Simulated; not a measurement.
# Zn2, PBE: a self-consistent calculation at fixed positions

Program: an electronic-structure code (development build), plane waves with its own PAW datasets. The cell is a known structure type with other elements put in, then strained and with its atoms displaced. It was generated, and needn't be a real material.

## Input

Lengths are in Å, energies in eV and positions fractional. Keys for the starting density, mixing and convergence are left out.

```yaml
crystal:
  lattice:
    - [1.667786, 2.931623, -0.086277]
    - [-1.734859, 2.970348, 0.019426]
    - [-1.804381, 0.969473, 2.942182]
  atoms:
    - { symbol: Zn, position: [0.272642, 0.471388, 0.704381] }
    - { symbol: Zn, position: [0.70819, 0.460684, 0.293497] }
kpoints:
  mp_grid: { grid: [7, 7, 6], shift: [0.5, 0.0, 0.0] }
magnetization:
  spin_polarized: false
scf:
  occupations: { method: fermi_dirac }
  lower_state_search: "off"
hamiltonian:
  pseudopotentials: { kind: paw }
  xc: pbe
basis:
  ecutwfc: 420
```

## Result

- Free energy: -6636.8072 eV per cell, -3318.4036 eV per atom (its zero depends on the PAW datasets)
- Energy extrapolated to zero smearing: -6636.7955 eV per cell
- Valence electrons: 24
- k-points at the start of the run: 148
- Spin: not polarised

Electrons near each atom are the smooth valence density's integral over a sphere (radii in Å: Zn 1.40). The spheres may overlap, only waves up to 11 Å⁻¹ are summed, and the values aren't ionic charges.

| Atom | Electrons |
|---|---|
| Zn 1 | 11.65 |
| Zn 2 | 11.65 |

Long-wave Fourier components of the smooth valence density, as its integral over the cell times exp(-iG·r), in electrons:

| h k l | d, Å | Re | Im |
|---|---|---|---|
| 0 0 1 | 2.896 | -4.60 | -0.03 |
| 0 1 1 | 2.852 | 3.93 | 0.88 |
| 1 1 0 | 2.814 | 3.69 | 1.03 |
| 1 0 0 | 2.709 | -3.21 | -0.19 |
| 1 0 -1 | 2.497 | -13.2 | -0.71 |
| 1 1 1 | 2.413 | -14.0 | -4.04 |
| 0 1 0 | 2.406 | -14.3 | -3.09 |
| 0 1 2 | 1.791 | 9.68 | 2.23 |
| 1 1 -1 | 1.769 | 9.54 | 2.61 |
| 1 2 1 | 1.720 | 9.77 | 5.26 |
| 1 -1 -1 | 1.698 | 9.74 | -1.57 |
| 1 0 1 | 1.689 | 10.9 | 0.73 |
| 2 1 0 | 1.685 | 9.30 | 3.22 |
| 1 0 -2 | 1.538 | 6.83 | 0.32 |

This state isn't known to be the ground state.
